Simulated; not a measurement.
# F6K2Ir, a composed functional: a self-consistent calculation at fixed positions

Program: an electronic-structure code (development build), plane waves with its own PAW datasets. The cell matches entry 1531415 of the Crystallography Open Database, at 0.983 times its volume per atom.

## Input

Lengths are in Å, energies in eV and positions fractional. Keys for the starting density, mixing and convergence are left out.

```yaml
crystal:
  lattice:
    - [5.7560152, 0.0, 0.0]
    - [-2.8780076, 4.98485752, 0.0]
    - [0.0, 0.0, 4.62426138]
  atoms:
    - { symbol: F, position: [0.1626, 0.8374, 0.226] }
    - { symbol: F, position: [0.1626, 0.3252, 0.226] }
    - { symbol: F, position: [0.6748, 0.8374, 0.226] }
    - { symbol: F, position: [0.8374, 0.1626, 0.774] }
    - { symbol: F, position: [0.3252, 0.1626, 0.774] }
    - { symbol: F, position: [0.8374, 0.6748, 0.774] }
    - { symbol: K, position: [0.3333, 0.6667, 0.7088] }
    - { symbol: K, position: [0.6667, 0.3333, 0.2912] }
    - { symbol: Ir, position: [0.0, 0.0, 0.0] }
kpoints:
  mp_grid: { grid: [4, 4, 4], shift: [0.0, 0.0, 0.0] }
magnetization:
  spin_polarized: false
scf:
  occupations: { method: fermi_dirac }
  lower_state_search: "off"
hamiltonian:
  pseudopotentials: { kind: paw }
  xc:
    exchange: { pbe: { weight: 1.0, kappa: 0.699, mu: 0.2535 } }
    correlation: pbe
basis:
  ecutwfc: 420
```

## Result

- Free energy: -19937.8586 eV per cell, -2215.3176 eV per atom (its zero depends on the PAW datasets)
- Energy extrapolated to zero smearing: -19937.7340 eV per cell
- Valence electrons: 77
- k-points at the start of the run: 24
- Spin: not polarised

Electrons near each atom are the smooth valence density's integral over a sphere (radii in Å: F 0.96, K 1.40, Ir 1.40). The spheres may overlap, only waves up to 11 Å⁻¹ are summed, and the values aren't ionic charges.

| Atom | Electrons |
|---|---|
| F 1 | 6.72 |
| F 2 | 6.72 |
| F 3 | 6.72 |
| F 4 | 6.72 |
| F 5 | 6.72 |
| F 6 | 6.72 |
| K 7 | 7.82 |
| K 8 | 7.82 |
| Ir 9 | 16.68 |

Long-wave Fourier components of the smooth valence density, as its integral over the cell times exp(-iG·r), in electrons:

| h k l | d, Å | Re | Im |
|---|---|---|---|
| 0 1 0 | 4.985 | 14.1 | 0.00 |
| 1 0 0 | 4.985 | 14.1 | 0.00 |
| 1 -1 0 | 4.985 | 14.1 | 0.00 |
| 0 0 1 | 4.624 | 15.3 | 0.00 |
| 0 1 1 | 3.390 | 13.2 | 0.00 |
| 0 1 -1 | 3.390 | 13.2 | 0.00 |
| 1 0 1 | 3.390 | 13.2 | 0.00 |
| 1 0 -1 | 3.390 | 13.2 | 0.00 |
| 1 -1 1 | 3.390 | 13.2 | 0.00 |
| 1 -1 -1 | 3.390 | 13.2 | 0.00 |
| 1 1 0 | 2.878 | 8.41 | 0.00 |
| 1 -2 0 | 2.878 | 8.41 | 0.00 |
| 2 -1 0 | 2.878 | 8.41 | 0.00 |
| 0 2 0 | 2.492 | -10.7 | 0.00 |

This state isn't known to be the ground state.
